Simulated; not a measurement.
# Sb2Ni6, r2SCAN: a self-consistent calculation at fixed positions

Program: an electronic-structure code (development build), plane waves with its own PAW datasets. The cell is strained, with displaced atoms. It was generated, and needn't be a real material.

## Input

Lengths are in Å, energies in eV and positions fractional. Keys for the starting density, mixing and convergence are left out.

```yaml
crystal:
  lattice:
    - [5.498789, -0.086262, -0.142318]
    - [-0.069349, 4.434535, -0.015992]
    - [-0.120398, -0.016828, 4.656576]
  atoms:
    - { symbol: Sb, position: [0.010368, 0.983525, 0.279509] }
    - { symbol: Sb, position: [0.434042, 0.490535, 0.75898] }
    - { symbol: Ni, position: [0.184105, 0.919905, 0.789513] }
    - { symbol: Ni, position: [0.74607, 0.959413, 0.863663] }
    - { symbol: Ni, position: [0.771765, 0.481356, 0.180895] }
    - { symbol: Ni, position: [0.228805, 0.433439, 0.119957] }
    - { symbol: Ni, position: [0.008656, 0.560914, 0.646642] }
    - { symbol: Ni, position: [0.523587, 0.0063, 0.340407] }
kpoints:
  mp_grid: { grid: [4, 4, 4], shift: [0.0, 0.0, 0.0] }
magnetization:
  spin_polarized: false
scf:
  occupations: { method: fermi_dirac }
  lower_state_search: "off"
hamiltonian:
  pseudopotentials: { kind: paw }
  xc: r2scan
basis:
  ecutwfc: 500
```

## Result

- Free energy: -48066.4421 eV per cell, -6008.3053 eV per atom (its zero depends on the PAW datasets)
- Energy extrapolated to zero smearing: -48066.3234 eV per cell
- Valence electrons: 138
- k-points at the start of the run: 36
- Spin: not polarised

Electrons near each atom are the smooth valence density's integral over a sphere (radii in Å: Sb 1.40, Ni 1.38). The spheres may overlap, only waves up to 11 Å⁻¹ are summed, and the values aren't ionic charges.

| Atom | Electrons |
|---|---|
| Sb 1 | 13.49 |
| Sb 2 | 13.57 |
| Ni 3 | 18.42 |
| Ni 4 | 17.78 |
| Ni 5 | 17.70 |
| Ni 6 | 18.17 |
| Ni 7 | 18.30 |
| Ni 8 | 17.44 |

Long-wave Fourier components of the smooth valence density, as the integral over the cell of the density times exp(-iG·r), in electrons:

| h k l | d, Å | Re | Im |
|---|---|---|---|
| 1 0 0 | 5.491 | 11.8 | -2.91 |
| 0 0 1 | 4.652 | 13.0 | 1.56 |
| 0 1 0 | 4.433 | 0.06 | 9.07 |
| 1 0 -1 | 3.644 | -11.2 | -6.07 |
| 1 -1 0 | 3.504 | -6.67 | -1.78 |
| 1 0 1 | 3.462 | 11.0 | 8.27 |
| 1 1 0 | 3.397 | -9.19 | 16.7 |
| 0 1 -1 | 3.223 | 12.7 | -6.99 |
| 0 1 1 | 3.196 | -23.1 | -0.94 |
| 1 -1 -1 | 2.835 | 16.3 | 9.00 |
| 1 1 -1 | 2.795 | 20.0 | -8.58 |
| 1 -1 1 | 2.764 | 16.9 | 13.7 |
| 2 0 0 | 2.746 | -7.90 | -10.4 |
| 1 1 1 | 2.694 | -3.77 | 17.1 |

This state isn't known to be the ground state. Spin polarisation was switched off, and a magnetic state may lie much lower.
